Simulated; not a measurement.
# Si4PrMn4, a composed functional: a self-consistent calculation at fixed positions

Program: an electronic-structure code (development build), plane waves with its own PAW datasets. The cell is a crystal's, with a point defect. It was generated, and needn't be a real material.

## Input

Lengths are in Å, energies in eV and positions fractional. Keys for the starting density, mixing and convergence are left out.

```yaml
crystal:
  lattice:
    - [-1.855387, 2.145689, 5.062031]
    - [4.146296, 0.047092, 0.148678]
    - [0.094184, 8.208235, 0.179405]
  atoms:
    - { symbol: Si, position: [0.772025, 0.368953, 0.309416] }
    - { symbol: Si, position: [0.746696, 0.380641, 0.817701] }
    - { symbol: Si, position: [0.232142, 0.606645, 0.211429] }
    - { symbol: Si, position: [0.227531, 0.624557, 0.710404] }
    - { symbol: Pr, position: [0.034055, 7.5e-05, 0.491527] }
    - { symbol: Mn, position: [0.509905, 0.244233, 0.602955] }
    - { symbol: Mn, position: [0.465692, 0.209697, 0.137871] }
    - { symbol: Mn, position: [0.492135, 0.721096, 0.884784] }
    - { symbol: Mn, position: [0.493063, 0.75891, 0.361883] }
kpoints:
  mp_grid: { grid: [4, 5, 3], shift: [0.0, 0.5, 0.5] }
magnetization:
  spin_polarized: false
scf:
  occupations: { method: gaussian, width: 0.2448 }
  lower_state_search: "off"
hamiltonian:
  pseudopotentials: { kind: paw }
  xc: { exchange: slater, correlation: lda }
basis:
  ecutwfc: 420
```

## Result

- Free energy: -24548.8136 eV per cell, -2727.6460 eV per atom (its zero depends on the PAW datasets)
- Energy extrapolated to zero smearing: -24548.4690 eV per cell
- Valence electrons: 89
- k-points at the start of the run: 31
- Spin: not polarised

Electrons near each atom are the smooth valence density's integral over a sphere (radii in Å: Si 1.40, Pr 1.40, Mn 1.40). The spheres may overlap, only waves up to 11 Å⁻¹ are summed, and the values aren't ionic charges.

| Atom | Electrons |
|---|---|
| Si 1 | 3.53 |
| Si 2 | 3.47 |
| Si 3 | 3.78 |
| Si 4 | 3.36 |
| Pr 5 | 10.46 |
| Mn 6 | 14.55 |
| Mn 7 | 14.58 |
| Mn 8 | 14.50 |
| Mn 9 | 14.61 |

Long-wave Fourier components of the smooth valence density, as its integral over the cell times exp(-iG·r), in electrons:

| h k l | d, Å | Re | Im |
|---|---|---|---|
| 0 0 1 | 7.492 | -11.6 | -4.33 |
| 1 0 1 | 5.337 | -11.5 | 1.99 |
| 1 0 0 | 5.078 | -41.7 | -5.22 |
| 0 1 0 | 3.933 | 4.12 | 0.01 |
| 1 0 2 | 3.861 | 1.06 | -0.18 |
| 0 0 2 | 3.746 | 2.64 | 2.05 |
| 1 -1 0 | 3.737 | 0.79 | -1.69 |
| 0 1 1 | 3.720 | -8.26 | -1.18 |
| 1 0 -1 | 3.579 | -3.55 | -2.87 |
| 1 -1 1 | 3.577 | -4.35 | 5.53 |
| 0 1 -1 | 3.285 | -6.22 | 6.79 |
| 1 -1 -1 | 3.151 | -2.82 | 2.58 |
| 0 1 2 | 2.942 | -31.0 | -5.81 |
| 1 -1 2 | 2.883 | -30.5 | -1.05 |

This state isn't known to be the ground state.
